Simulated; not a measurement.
# Ag2IO4Lu, a composed functional: a self-consistent calculation at fixed positions

Program: an electronic-structure code (development build), plane waves with its own PAW datasets. The cell is a known structure type with other elements put in, at an estimated volume. It was generated, and needn't be a real material.

## Input

Lengths are in Å, energies in eV and positions fractional. Keys for the starting density, mixing and convergence are left out.

```yaml
crystal:
  lattice:
    - [3.684472, 0.0, 0.0]
    - [0.0, 3.684472, 0.0]
    - [0.0, 0.0, 9.083435]
  atoms:
    - { symbol: Ag, position: [0.5, 0.5, 0.7428] }
    - { symbol: Ag, position: [0.5, 0.5, 0.2572] }
    - { symbol: I, position: [0.0, 0.0, 0.5] }
    - { symbol: O, position: [0.5, 0.0, 0.86] }
    - { symbol: O, position: [0.0, 0.5, 0.86] }
    - { symbol: O, position: [0.5, 0.0, 0.14] }
    - { symbol: O, position: [0.0, 0.5, 0.14] }
    - { symbol: Lu, position: [0.0, 0.0, 0.0] }
kpoints:
  mp_grid: { grid: [5, 5, 2], shift: [0.0, 0.0, 0.5] }
magnetization:
  spin_polarized: false
scf:
  occupations: { method: fermi_dirac }
  lower_state_search: "off"
hamiltonian:
  pseudopotentials: { kind: paw }
  xc: { exchange: { rpw86: 0.89, b88: 0.11 }, correlation: pbe }
basis:
  ecutwfc: 420
```

## Result

- Free energy: -39915.4773 eV per cell, -4989.4347 eV per atom (its zero depends on the PAW datasets)
- Energy extrapolated to zero smearing: -39915.4027 eV per cell
- Valence electrons: 104
- k-points at the start of the run: 6
- Spin: not polarised

Electrons near each atom are the smooth valence density's integral over a sphere (radii in Å: Ag 1.40, I 1.40, O 0.95, Lu 1.40). The spheres may overlap, only waves up to 11 Å⁻¹ are summed, and the values aren't ionic charges.

| Atom | Electrons |
|---|---|
| Ag 1 | 18.10 |
| Ag 2 | 18.10 |
| I 3 | 14.98 |
| O 4 | 5.63 |
| O 5 | 5.63 |
| O 6 | 5.63 |
| O 7 | 5.63 |
| Lu 8 | 23.26 |

Long-wave Fourier components of the smooth valence density, as its integral over the cell times exp(-iG·r), in electrons:

| h k l | d, Å | Re | Im |
|---|---|---|---|
| 0 0 1 | 9.083 | 21.1 | 0.00 |
| 0 0 2 | 4.542 | -1.19 | 0.00 |
| 0 1 0 | 3.684 | 2.58 | 0.00 |
| 1 0 0 | 3.684 | 2.58 | 0.00 |
| 0 1 1 | 3.414 | 8.56 | 0.00 |
| 0 1 -1 | 3.414 | 8.56 | 0.00 |
| 1 0 1 | 3.414 | 8.56 | 0.00 |
| 1 0 -1 | 3.414 | 8.56 | 0.00 |
| 0 0 3 | 3.028 | -5.12 | 0.00 |
| 0 1 2 | 2.861 | 50.6 | 0.00 |
| 0 1 -2 | 2.861 | 50.6 | 0.00 |
| 1 0 2 | 2.861 | 50.6 | 0.00 |
| 1 0 -2 | 2.861 | 50.6 | 0.00 |
| 1 1 0 | 2.605 | 30.9 | 0.00 |

This state isn't known to be the ground state.
